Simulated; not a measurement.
# Si2Lu2Al, a composed functional: a self-consistent calculation at fixed positions

Program: an electronic-structure code (development build), plane waves with its own PAW datasets. The cell is a known structure type with other elements put in, at an estimated volume. It was generated, and needn't be a real material.

## Input

Lengths are in Å, energies in eV and positions fractional. Keys for the starting density, mixing and convergence are left out.

```yaml
crystal:
  lattice:
    - [0.0, 0.0, 4.033656]
    - [4.288588, -2.875652, 2.016828]
    - [4.288588, 2.875652, -2.016828]
  atoms:
    - { symbol: Si, position: [0.79, 0.71, 0.29] }
    - { symbol: Si, position: [0.21, 0.29, 0.71] }
    - { symbol: Lu, position: [0.5, 0.71218, 0.71218] }
    - { symbol: Lu, position: [0.5, 0.28782, 0.28782] }
    - { symbol: Al, position: [0.0, 0.0, 0.0] }
kpoints:
  mp_grid: { grid: [3, 2, 2], shift: [0, 0, 0] }
magnetization:
  spin_polarized: false
scf:
  occupations: { method: fermi_dirac }
hamiltonian:
  pseudopotentials: { kind: paw }
  xc:
    exchange: pbe
    correlation: pbe
    exx: { coeff: 0.11, omega: 0.16 }
basis:
  ecutwfc: 420
```

## Result

The hybrid ran on the mesh above. Its free energy and density were then corrected to a 5×4×4 mesh, by adding the change that a PBE run showed between the two meshes.

- Free energy: -31277.7809 eV per cell, -6255.5562 eV per atom (its zero depends on the PAW datasets)
- Valence electrons: 61
- k-points at the start of the run: 6
- Spin: not polarised

Electrons near each atom are the smooth valence density's integral over a sphere (radii in Å: Si 1.40, Lu 1.40, Al 1.40). The spheres may overlap, only waves up to 11 Å⁻¹ are summed, and the values aren't ionic charges.

| Atom | Electrons |
|---|---|
| Si 1 | 3.49 |
| Si 2 | 3.49 |
| Lu 3 | 22.89 |
| Lu 4 | 22.89 |
| Al 5 | 2.12 |

Long-wave Fourier components of the smooth valence density, as its integral over the cell times exp(-iG·r), in electrons:

| h k l | d, Å | Re | Im |
|---|---|---|---|
| 0 0 1 | 4.777 | -9.54 | 0.00 |
| 0 1 0 | 4.777 | -9.54 | 0.00 |
| 0 1 1 | 4.289 | -30.4 | 0.00 |
| 1 0 -1 | 3.650 | 6.48 | 0.00 |
| 1 1 0 | 3.650 | 6.48 | 0.00 |
| 1 0 0 | 3.302 | -34.8 | 0.00 |
| 1 1 -1 | 3.302 | -34.8 | 0.00 |
| 0 1 -1 | 2.876 | 32.1 | 0.00 |
| 1 0 -2 | 2.616 | 28.4 | 0.00 |
| 1 1 1 | 2.616 | 28.4 | 0.00 |
| 1 2 0 | 2.616 | 28.4 | 0.00 |
| 1 -1 -1 | 2.616 | 28.4 | 0.00 |
| 0 1 2 | 2.560 | 20.1 | 0.00 |
| 0 2 1 | 2.560 | 20.1 | 0.00 |

This state isn't known to be the ground state.
